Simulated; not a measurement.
# BiAgCs2Br6, PBE: a self-consistent calculation at fixed positions

Program: an electronic-structure code (development build), plane waves with its own PAW datasets. The cell matches entry 4131244 of the Crystallography Open Database, at 1.032 times its volume per atom.

## Input

Lengths are in Å, energies in eV and positions fractional. Keys for the starting density, mixing and convergence are left out.

```yaml
crystal:
  lattice:
    - [0.0, 5.675095, 5.675095]
    - [5.675095, 0.0, 5.675095]
    - [5.675095, 5.675095, 0.0]
  atoms:
    - { symbol: Bi, position: [0.0, 0.0, 0.0] }
    - { symbol: Ag, position: [0.5, 0.5, 0.5] }
    - { symbol: Cs, position: [0.25, 0.25, 0.25] }
    - { symbol: Cs, position: [0.75, 0.75, 0.75] }
    - { symbol: Br, position: [0.25055, 0.74945, 0.25055] }
    - { symbol: Br, position: [0.25055, 0.74945, 0.74945] }
    - { symbol: Br, position: [0.74945, 0.25055, 0.74945] }
    - { symbol: Br, position: [0.74945, 0.25055, 0.25055] }
    - { symbol: Br, position: [0.25055, 0.25055, 0.74945] }
    - { symbol: Br, position: [0.74945, 0.74945, 0.25055] }
kpoints:
  mp_grid: { grid: [3, 3, 3], shift: [0.0, 0.0, 0.0] }
magnetization:
  spin_polarized: false
scf:
  occupations: { method: methfessel_paxton, width: 0.2495 }
  lower_state_search: "off"
hamiltonian:
  pseudopotentials: { kind: paw }
  xc: pbe
basis:
  ecutwfc: 420
```

## Result

- Free energy: -48039.1303 eV per cell, -4803.9130 eV per atom (its zero depends on the PAW datasets)
- Energy extrapolated to zero smearing: -48039.1303 eV per cell
- Valence electrons: 94
- k-points at the start of the run: 4
- Spin: not polarised

Electrons near each atom are the smooth valence density's integral over a sphere (radii in Å: Bi 1.40, Ag 1.40, Cs 1.40, Br 1.40). The spheres may overlap, only waves up to 11 Å⁻¹ are summed, and the values aren't ionic charges.

| Atom | Electrons |
|---|---|
| Bi 1 | 12.61 |
| Ag 2 | 17.88 |
| Cs 3 | 6.67 |
| Cs 4 | 6.67 |
| Br 5 | 6.08 |
| Br 6 | 6.08 |
| Br 7 | 6.08 |
| Br 8 | 6.08 |
| Br 9 | 6.08 |
| Br 10 | 6.08 |

Long-wave Fourier components of the smooth valence density, as its integral over the cell times exp(-iG·r), in electrons:

| h k l | d, Å | Re | Im |
|---|---|---|---|
| 0 0 1 | 6.553 | -4.71 | 0.00 |
| 0 1 0 | 6.553 | -4.71 | 0.00 |
| 1 0 0 | 6.553 | -4.71 | 0.00 |
| 1 1 1 | 6.553 | -4.71 | 0.00 |
| 0 1 1 | 5.675 | 27.1 | 0.00 |
| 1 0 1 | 5.675 | 27.1 | 0.00 |
| 1 1 0 | 5.675 | 27.1 | 0.00 |
| 0 1 -1 | 4.013 | 25.4 | 0.00 |
| 1 0 -1 | 4.013 | 25.4 | 0.00 |
| 1 1 2 | 4.013 | 25.4 | 0.00 |
| 1 2 1 | 4.013 | 25.4 | 0.00 |
| 1 -1 0 | 4.013 | 25.4 | 0.00 |
| 2 1 1 | 4.013 | 25.4 | 0.00 |
| 1 1 -1 | 3.422 | -4.88 | 0.00 |

This state isn't known to be the ground state.
